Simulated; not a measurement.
# LuPd6, r2SCAN: a self-consistent calculation at fixed positions

Program: an electronic-structure code (development build), plane waves with its own PAW datasets. The cell is a crystal's, with a point defect. It was generated, and needn't be a real material.

## Input

Lengths are in Å, energies in eV and positions fractional. Keys for the starting density, mixing and convergence are left out.

```yaml
crystal:
  lattice:
    - [3.963256, 0.036732, -3.934106]
    - [0.001917, 4.101947, -0.034814]
    - [4.081782, -0.032897, 4.052632]
  atoms:
    - { symbol: Lu, position: [0.485581, 0.948715, 0.541777] }
    - { symbol: Pd, position: [0.226946, 0.492367, 0.724061] }
    - { symbol: Pd, position: [0.731608, 0.507974, 0.260663] }
    - { symbol: Pd, position: [0.996465, 0.98375, 0.495778] }
    - { symbol: Pd, position: [0.496801, 0.935495, 0.989085] }
    - { symbol: Pd, position: [0.265333, 0.498674, 0.246767] }
    - { symbol: Pd, position: [0.751116, 0.552898, 0.735885] }
kpoints:
  mp_grid: { grid: [3, 5, 3], shift: [0.5, 0.0, 0.0] }
magnetization:
  spin_polarized: false
scf:
  occupations: { method: fermi_dirac }
  lower_state_search: "off"
hamiltonian:
  pseudopotentials: { kind: paw }
  xc: r2scan
basis:
  ecutwfc: 500
```

## Result

- Free energy: -56658.9920 eV per cell, -8094.1417 eV per atom (its zero depends on the PAW datasets)
- Energy extrapolated to zero smearing: -56658.8803 eV per cell
- Valence electrons: 133
- k-points at the start of the run: 23
- Spin: not polarised

Electrons near each atom are the smooth valence density's integral over a sphere (radii in Å: Lu 1.40, Pd 1.40). The spheres may overlap, only waves up to 11 Å⁻¹ are summed, and the values aren't ionic charges.

| Atom | Electrons |
|---|---|
| Lu 1 | 23.24 |
| Pd 2 | 17.36 |
| Pd 3 | 17.27 |
| Pd 4 | 17.31 |
| Pd 5 | 17.33 |
| Pd 6 | 17.27 |
| Pd 7 | 17.42 |

Long-wave Fourier components of the smooth valence density, as its integral over the cell times exp(-iG·r), in electrons:

| h k l | d, Å | Re | Im |
|---|---|---|---|
| 0 0 1 | 5.752 | -26.1 | 6.18 |
| 1 0 0 | 5.584 | -22.8 | -1.83 |
| 0 1 0 | 4.101 | -9.69 | 18.0 |
| 1 0 1 | 4.021 | -8.94 | -0.50 |
| 1 0 -1 | 3.992 | -9.23 | 2.38 |
| 0 1 -1 | 3.358 | -9.06 | -8.13 |
| 1 1 0 | 3.326 | -20.1 | -10.5 |
| 0 1 1 | 3.321 | -18.6 | 3.62 |
| 1 -1 0 | 3.285 | -10.4 | 8.58 |
| 1 1 -1 | 2.885 | -7.71 | 13.3 |
| 0 0 2 | 2.876 | -7.17 | -10.8 |
| 1 1 1 | 2.873 | -4.07 | -12.0 |
| 1 -1 1 | 2.869 | -7.77 | -4.28 |
| 1 -1 -1 | 2.836 | -4.36 | 7.21 |

This state isn't known to be the ground state.
